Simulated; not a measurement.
# Mn2Sn4, a composed functional +U: a self-consistent calculation at fixed positions

Program: an electronic-structure code (development build), plane waves with its own PAW datasets. The cell is a crystal's, with a point defect. It was generated, and needn't be a real material.

## Input

Lengths are in Å, energies in eV and positions fractional. Keys for the starting density, mixing and convergence are left out.

```yaml
crystal:
  lattice:
    - [-0.033947, 0.017617, 5.246081]
    - [3.200189, -3.216552, 2.59144]
    - [3.19759, 3.180006, -2.633048]
  atoms:
    - { symbol: Mn, position: [0.245964, 0.021118, 0.000138] }
    - { symbol: Sn, position: [0.704852, 0.039048, 0.973947] }
    - { symbol: Sn, position: [0.12597, 0.16821, 0.524589] }
    - { symbol: Sn, position: [0.287223, 0.538971, 0.120184] }
    - { symbol: Sn, position: [0.831109, 0.821596, 0.460201] }
    - { symbol: Mn, position: [0.630226, 0.532501, 0.835921] }
kpoints:
  mp_grid: { grid: [5, 4, 4], shift: [0.0, 0.0, 0.0] }
magnetization:
  spin_polarized: false
scf:
  occupations: { method: tetrahedron }
  lower_state_search: "off"
hamiltonian:
  pseudopotentials: { kind: paw }
  xc: { exchange: { rpbe: 0.32, b88: 0.68 }, correlation: lda }
  hubbard:
    projectors: all-electron-ortho-atomic
    sites: [{ species: Mn, l: d, u_eff: 5.73 }]
basis:
  ecutwfc: 420
```

## Result

- Free energy: -32235.4169 eV per cell, -5372.5695 eV per atom (its zero depends on the PAW datasets)
- Valence electrons: 86
- k-points at the start of the run: 42
- Spin: not polarised

Electrons near each atom are the smooth valence density's integral over a sphere (radii in Å: Mn 1.40, Sn 1.40). The spheres may overlap, only waves up to 11 Å⁻¹ are summed, and the values aren't ionic charges.

| Atom | Electrons |
|---|---|
| Mn 1 | 14.91 |
| Sn 2 | 12.90 |
| Sn 3 | 12.61 |
| Sn 4 | 12.58 |
| Sn 5 | 12.50 |
| Mn 6 | 14.36 |

Eigenvalues of the Hubbard occupation matrices (for one spin):

- Mn 1 3d: 0.19 0.21 0.88 0.90 0.92
- Mn 6 3d: 0.05 0.10 0.93 0.95 0.96

Long-wave Fourier components of the smooth valence density, as its integral over the cell times exp(-iG·r), in electrons:

| h k l | d, Å | Re | Im |
|---|---|---|---|
| 0 1 0 | 4.555 | 10.1 | 1.18 |
| 0 0 1 | 4.504 | 16.6 | 4.22 |
| 1 0 -1 | 4.082 | -7.64 | -0.61 |
| 1 0 0 | 4.074 | -1.14 | -1.88 |
| 1 1 -1 | 4.047 | -3.59 | -2.54 |
| 1 1 0 | 4.031 | 0.75 | -4.84 |
| 0 1 -1 | 3.207 | -3.26 | 1.34 |
| 0 1 1 | 3.199 | 2.68 | -3.24 |
| 2 1 -1 | 2.623 | 12.5 | 5.87 |
| 1 -1 0 | 2.537 | 19.2 | -0.17 |
| 1 -1 -1 | 2.537 | -19.6 | -7.74 |
| 1 0 -2 | 2.513 | 28.1 | -1.50 |
| 1 2 -1 | 2.512 | 19.5 | -0.29 |
| 1 0 1 | 2.507 | -23.5 | -9.89 |

A later search on this cell and these settings reached a lower state, so the state above isn't the ground state.
